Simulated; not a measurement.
# TbBRh3, revPBE: a self-consistent calculation at fixed positions

Program: an electronic-structure code (development build), plane waves with its own PAW datasets. The cell is a known structure type with other elements put in, at an estimated volume. It was generated, and needn't be a real material.

## Input

Lengths are in Å, energies in eV and positions fractional. Keys for the starting density, mixing and convergence are left out.

```yaml
crystal:
  lattice:
    - [4.24942334, 0.0, 0.0]
    - [0.0, 4.24942334, 0.0]
    - [0.0, 0.0, 4.24942334]
  atoms:
    - { symbol: Tb, position: [0.0, 0.0, 0.0] }
    - { symbol: B, position: [0.5, 0.5, 0.5] }
    - { symbol: Rh, position: [0.0, 0.5, 0.5] }
    - { symbol: Rh, position: [0.5, 0.0, 0.5] }
    - { symbol: Rh, position: [0.5, 0.5, 0.0] }
kpoints:
  mp_grid: { grid: [4, 4, 4], shift: [0.5, 0.5, 0.5] }
magnetization:
  spin_polarized: false
scf:
  occupations: { method: fermi_dirac }
  lower_state_search: "off"
hamiltonian:
  pseudopotentials: { kind: paw }
  xc: revpbe
basis:
  ecutwfc: 420
```

## Result

- Free energy: -29331.1137 eV per cell, -5866.2227 eV per atom (its zero depends on the PAW datasets)
- Energy extrapolated to zero smearing: -29330.6293 eV per cell
- Valence electrons: 73
- k-points at the start of the run: 4
- Spin: not polarised

Electrons near each atom are the smooth valence density's integral over a sphere (radii in Å: Tb 1.40, B 1.15, Rh 1.40). The spheres may overlap, only waves up to 11 Å⁻¹ are summed, and the values aren't ionic charges.

| Atom | Electrons |
|---|---|
| Tb 1 | 16.92 |
| B 2 | 3.28 |
| Rh 3 | 16.36 |
| Rh 4 | 16.36 |
| Rh 5 | 16.36 |

Long-wave Fourier components of the smooth valence density, as its integral over the cell times exp(-iG·r), in electrons:

| h k l | d, Å | Re | Im |
|---|---|---|---|
| 0 0 1 | 4.249 | -0.94 | 0.00 |
| 0 1 0 | 4.249 | -0.94 | 0.00 |
| 1 0 0 | 4.249 | -0.94 | 0.00 |
| 0 1 1 | 3.005 | 2.22 | 0.00 |
| 0 1 -1 | 3.005 | 2.22 | 0.00 |
| 1 0 1 | 3.005 | 2.22 | 0.00 |
| 1 0 -1 | 3.005 | 2.22 | 0.00 |
| 1 1 0 | 3.005 | 2.22 | 0.00 |
| 1 -1 0 | 3.005 | 2.22 | 0.00 |
| 1 1 1 | 2.453 | 35.1 | 0.00 |
| 1 1 -1 | 2.453 | 35.1 | 0.00 |
| 1 -1 1 | 2.453 | 35.1 | 0.00 |
| 1 -1 -1 | 2.453 | 35.1 | 0.00 |
| 0 0 2 | 2.125 | 30.7 | 0.00 |

This state isn't known to be the ground state.
